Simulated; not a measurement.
# Fe2Li4, PBE with spin-orbit coupling: a self-consistent calculation at fixed positions

Program: an electronic-structure code (development build), plane waves with its own PAW datasets. The cell is a known structure type with other elements put in, at an estimated volume. It was generated, and needn't be a real material.

## Input

Lengths are in Å, energies in eV and positions fractional. Keys for the starting density, mixing and convergence are left out.

```yaml
crystal:
  lattice:
    - [2.92180907, 0.0, 0.0]
    - [-2.92180907, 5.06072978, 0.0]
    - [0.0, -1.68690727, 4.68379359]
  atoms:
    - { symbol: Fe, position: [0.0, 0.0, 0.0], spin: 4, spin_axis: [-0.24798, -0.33439, -0.90922] }
    - { symbol: Fe, position: [0.0, 0.5, 0.0], spin: 4, spin_axis: [-0.24798, -0.33439, -0.90922] }
    - { symbol: Li, position: [0.58673, 0.086735, 0.7602] }
    - { symbol: Li, position: [0.58673, 0.586735, 0.7602] }
    - { symbol: Li, position: [0.41327, 0.413265, 0.2398] }
    - { symbol: Li, position: [0.41327, 0.913265, 0.2398] }
kpoints:
  mp_grid: { grid: [7, 4, 4], shift: [0.0, 0.5, 0.5] }
magnetization:
  noncollinear: true
  spin_orbit: true
scf:
  occupations: { method: fermi_dirac }
hamiltonian:
  pseudopotentials: { kind: paw_fr }
  xc: pbe
basis:
  ecutwfc: 420
```

## Result

- Free energy: -9771.9879 eV per cell, -1628.6647 eV per atom (its zero depends on the PAW datasets)
- Energy extrapolated to zero smearing: -9771.8967 eV per cell
- Valence electrons: 44
- k-points at the start of the run: 56
- Spin: spinor wavefunctions
- Total spin moment of the cell: about (0.0, -1.4, -3.2) μB

Electrons near each atom are the smooth valence density's integral over a sphere (radii in Å: Fe 1.40, Li 1.40). The spheres may overlap, only waves up to 11 Å⁻¹ are summed, and the values aren't ionic charges. The spin moments are the program's own, under a smooth weight round each atom that overlaps its neighbours', so an atom can show some of a neighbour's spin and they needn't add up to the total.

| Atom | Electrons | Spin moment (x, y, z), μB |
|---|---|---|
| Fe 1 | 15.83 | 0.01, -0.71, -1.63 |
| Fe 2 | 15.83 | 0.01, -0.71, -1.63 |
| Li 3 | 4.03 | 0.00, -0.06, -0.14 |
| Li 4 | 4.03 | 0.00, -0.06, -0.14 |
| Li 5 | 4.03 | 0.00, -0.06, -0.14 |
| Li 6 | 4.03 | 0.00, -0.06, -0.14 |

Long-wave Fourier components of the smooth valence density, as its integral over the cell times exp(-iG·r), in electrons:

| h k l | d, Å | Re | Im |
|---|---|---|---|
| 0 0 1 | 4.684 | 28.4 | 0.00 |
| 0 2 -1 | 2.490 | 14.6 | 0.00 |
| 1 0 0 | 2.490 | 14.6 | 0.00 |
| 1 -2 0 | 2.490 | 14.6 | 0.00 |
| 0 2 0 | 2.381 | 22.4 | 0.00 |
| 1 0 -1 | 2.381 | 22.4 | 0.00 |
| 1 -2 1 | 2.381 | 22.4 | 0.00 |
| 0 0 2 | 2.342 | 13.0 | 0.00 |
| 0 2 -2 | 2.053 | 13.8 | 0.00 |
| 1 0 1 | 2.053 | 13.8 | 0.00 |
| 1 -2 -1 | 2.053 | 13.8 | 0.00 |
| 0 2 1 | 1.880 | 21.0 | 0.00 |
| 1 0 -2 | 1.880 | 21.0 | 0.00 |
| 1 -2 2 | 1.880 | 21.0 | 0.00 |

This state isn't known to be the ground state.
